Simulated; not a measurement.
# Br6Cs2Te, a composed functional: a self-consistent calculation at fixed positions

Program: an electronic-structure code (development build), plane waves with its own PAW datasets. The cell is a known structure type with other elements put in, at an estimated volume. It was generated, and needn't be a real material.

## Input

Lengths are in Å, energies in eV and positions fractional. Keys for the starting density, mixing and convergence are left out.

```yaml
crystal:
  lattice:
    - [0.0, 5.464633, 5.464633]
    - [5.464633, 0.0, 5.464633]
    - [5.464633, 5.464633, 0.0]
  atoms:
    - { symbol: Br, position: [0.75, 0.25, 0.25] }
    - { symbol: Br, position: [0.25, 0.75, 0.25] }
    - { symbol: Br, position: [0.25, 0.75, 0.75] }
    - { symbol: Br, position: [0.75, 0.25, 0.75] }
    - { symbol: Br, position: [0.25, 0.25, 0.75] }
    - { symbol: Br, position: [0.75, 0.75, 0.25] }
    - { symbol: Cs, position: [0.25, 0.25, 0.25] }
    - { symbol: Cs, position: [0.75, 0.75, 0.75] }
    - { symbol: Te, position: [0.0, 0.0, 0.0] }
kpoints:
  mp_grid: { grid: [3, 3, 3], shift: [0.0, 0.0, 0.0] }
magnetization:
  spin_polarized: false
scf:
  occupations: { method: methfessel_paxton, width: 0.0178 }
  lower_state_search: "off"
hamiltonian:
  pseudopotentials: { kind: paw }
  xc:
    exchange: { pbe: { weight: 1.0, kappa: 0.505, mu: 0.1301 } }
    correlation: { pbe: { weight: 1.0, beta: 0.0417 } }
basis:
  ecutwfc: 420
```

## Result

- Free energy: -34534.8959 eV per cell, -3837.2107 eV per atom (its zero depends on the PAW datasets)
- Energy extrapolated to zero smearing: -34534.8959 eV per cell
- Valence electrons: 76
- k-points at the start of the run: 4
- Spin: not polarised

Electrons near each atom are the smooth valence density's integral over a sphere (radii in Å: Br 1.40, Cs 1.40, Te 1.40). The spheres may overlap, only waves up to 11 Å⁻¹ are summed, and the values aren't ionic charges.

| Atom | Electrons |
|---|---|
| Br 1 | 6.01 |
| Br 2 | 6.01 |
| Br 3 | 6.01 |
| Br 4 | 6.01 |
| Br 5 | 6.01 |
| Br 6 | 6.01 |
| Cs 7 | 6.66 |
| Cs 8 | 6.66 |
| Te 9 | 13.81 |

Long-wave Fourier components of the smooth valence density, as its integral over the cell times exp(-iG·r), in electrons:

| h k l | d, Å | Re | Im |
|---|---|---|---|
| 0 0 1 | 6.310 | 13.7 | 0.00 |
| 0 1 0 | 6.310 | 13.7 | 0.00 |
| 1 0 0 | 6.310 | 13.7 | 0.00 |
| 1 1 1 | 6.310 | 13.7 | 0.00 |
| 0 1 1 | 5.465 | 11.4 | 0.00 |
| 1 0 1 | 5.465 | 11.4 | 0.00 |
| 1 1 0 | 5.465 | 11.4 | 0.00 |
| 1 2 1 | 3.864 | 11.6 | 0.00 |
| 2 1 1 | 3.864 | 11.6 | 0.00 |
| 0 1 -1 | 3.864 | 11.6 | 0.00 |
| 1 0 -1 | 3.864 | 11.6 | 0.00 |
| 1 1 2 | 3.864 | 11.6 | 0.00 |
| 1 -1 0 | 3.864 | 11.6 | 0.00 |
| 0 1 2 | 3.295 | 9.92 | 0.00 |

This state isn't known to be the ground state.
